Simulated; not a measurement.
# Pb4O2F2Cl2, PBE: a self-consistent calculation at fixed positions

Program: an electronic-structure code (development build), plane waves with its own PAW datasets. The cell matches entry 9012904 of the Crystallography Open Database, at 1.015 times its volume per atom.

## Input

Lengths are in Å, energies in eV and positions fractional. Keys for the starting density, mixing and convergence are left out.

```yaml
crystal:
  lattice:
    - [-5.757192, 0.0, 0.0]
    - [0.0, -5.757192, 0.0]
    - [0.0, 2.878596, 6.310673]
  atoms:
    - { symbol: Pb, position: [0.7771, 0.89635, 0.2927] }
    - { symbol: Pb, position: [0.2229, 0.39635, 0.2927] }
    - { symbol: Pb, position: [0.7771, 0.60365, 0.7073] }
    - { symbol: Pb, position: [0.2229, 0.10365, 0.7073] }
    - { symbol: O, position: [0.0, 0.25, 0.5] }
    - { symbol: O, position: [0.0, 0.75, 0.5] }
    - { symbol: F, position: [0.5, 0.25, 0.5] }
    - { symbol: F, position: [0.5, 0.75, 0.5] }
    - { symbol: Cl, position: [0.7742, 0.25, 0.0] }
    - { symbol: Cl, position: [0.2258, 0.75, 0.0] }
kpoints:
  mp_grid: { grid: [3, 4, 3], shift: [0.5, 0.5, 0.5] }
magnetization:
  spin_polarized: false
scf:
  occupations: { method: fermi_dirac }
  lower_state_search: "off"
hamiltonian:
  pseudopotentials: { kind: paw }
  xc: pbe
basis:
  ecutwfc: 420
```

## Result

- Free energy: -52541.3882 eV per cell, -5254.1388 eV per atom (its zero depends on the PAW datasets)
- Energy extrapolated to zero smearing: -52541.3882 eV per cell
- Valence electrons: 96
- k-points at the start of the run: 12
- Spin: not polarised

Electrons near each atom are the smooth valence density's integral over a sphere (radii in Å: Pb 1.40, O 0.95, F 0.96, Cl 1.28). The spheres may overlap, only waves up to 11 Å⁻¹ are summed, and the values aren't ionic charges.

| Atom | Electrons |
|---|---|
| Pb 1 | 11.85 |
| Pb 2 | 11.85 |
| Pb 3 | 11.85 |
| Pb 4 | 11.85 |
| O 5 | 5.63 |
| O 6 | 5.63 |
| F 7 | 6.68 |
| F 8 | 6.68 |
| Cl 9 | 6.18 |
| Cl 10 | 6.18 |

Long-wave Fourier components of the smooth valence density, as its integral over the cell times exp(-iG·r), in electrons:

| h k l | d, Å | Re | Im |
|---|---|---|---|
| 0 0 1 | 6.311 | -24.9 | 0.00 |
| 1 0 0 | 5.757 | 7.51 | 0.00 |
| 1 0 1 | 4.253 | 1.64 | 0.00 |
| 1 0 -1 | 4.253 | 1.64 | 0.00 |
| 1 1 0 | 3.874 | -12.8 | 0.00 |
| 1 1 -1 | 3.874 | -12.8 | 0.00 |
| 1 -1 0 | 3.874 | 12.8 | 0.00 |
| 1 -1 1 | 3.874 | 12.8 | 0.00 |
| 0 0 2 | 3.155 | 1.17 | 0.00 |
| 1 1 1 | 2.926 | 33.2 | 0.00 |
| 1 1 -2 | 2.926 | 33.2 | 0.00 |
| 1 -1 2 | 2.926 | -33.2 | 0.00 |
| 1 -1 -1 | 2.926 | -33.2 | 0.00 |
| 0 2 -1 | 2.879 | -15.7 | 0.00 |

This state isn't known to be the ground state.
